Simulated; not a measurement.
# S4Nd4, PBE: a self-consistent calculation at fixed positions

Program: an electronic-structure code (development build), plane waves with its own PAW datasets. The cell is strained, with displaced atoms. It was generated, and needn't be a real material.

## Input

Lengths are in Å, energies in eV and positions fractional. Keys for the starting density, mixing and convergence are left out.

```yaml
crystal:
  lattice:
    - [-5.716572, -0.02781, 0.013179]
    - [-0.013179, 0.055801, 5.787202]
    - [2.879507, 5.742988, 2.942813]
  atoms:
    - { symbol: S, position: [0.795455, 0.248166, 0.528259] }
    - { symbol: S, position: [0.275004, 0.727206, 0.6018] }
    - { symbol: S, position: [0.016602, 0.477298, 0.041068] }
    - { symbol: S, position: [0.51121, 0.080795, 0.930662] }
    - { symbol: Nd, position: [0.024291, 0.102483, 0.975241] }
    - { symbol: Nd, position: [0.572176, 0.563846, 0.992507] }
    - { symbol: Nd, position: [0.729658, 0.849038, 0.470533] }
    - { symbol: Nd, position: [0.254707, 0.216165, 0.507224] }
kpoints:
  mp_grid: { grid: [4, 4, 3], shift: [0.5, 0.5, 0.5] }
magnetization:
  spin_polarized: false
scf:
  occupations: { method: fermi_dirac }
  lower_state_search: "off"
hamiltonian:
  pseudopotentials: { kind: paw }
  xc: pbe
basis:
  ecutwfc: 420
```

## Result

- Free energy: -32938.4821 eV per cell, -4117.3103 eV per atom (its zero depends on the PAW datasets)
- Energy extrapolated to zero smearing: -32937.4149 eV per cell
- Valence electrons: 80
- k-points at the start of the run: 24
- Spin: not polarised

Electrons near each atom are the smooth valence density's integral over a sphere (radii in Å: S 1.32, Nd 1.40). The spheres may overlap, only waves up to 11 Å⁻¹ are summed, and the values aren't ionic charges.

| Atom | Electrons |
|---|---|
| S 1 | 5.55 |
| S 2 | 5.62 |
| S 3 | 5.65 |
| S 4 | 5.51 |
| Nd 5 | 11.73 |
| Nd 6 | 11.88 |
| Nd 7 | 11.61 |
| Nd 8 | 11.78 |

Long-wave Fourier components of the smooth valence density, as its integral over the cell times exp(-iG·r), in electrons:

| h k l | d, Å | Re | Im |
|---|---|---|---|
| 0 0 1 | 5.700 | 0.49 | 5.32 |
| 0 1 1 | 5.201 | -8.34 | 0.29 |
| 1 0 -1 | 5.130 | -2.12 | 4.42 |
| 0 1 0 | 5.120 | 5.94 | -6.95 |
| 1 0 0 | 5.090 | -0.16 | 2.61 |
| 1 1 0 | 4.076 | -4.07 | -9.81 |
| 1 -1 -1 | 4.057 | 0.79 | -0.16 |
| 1 -1 -2 | 3.338 | 18.2 | -0.45 |
| 1 1 1 | 3.326 | 14.0 | -6.64 |
| 1 1 -1 | 3.305 | 11.4 | -14.7 |
| 1 -1 0 | 3.274 | 14.5 | 7.61 |
| 0 1 2 | 3.205 | 4.28 | 0.22 |
| 1 0 -2 | 3.179 | 5.94 | 5.62 |
| 1 0 1 | 3.150 | 4.03 | 0.43 |

This state isn't known to be the ground state.
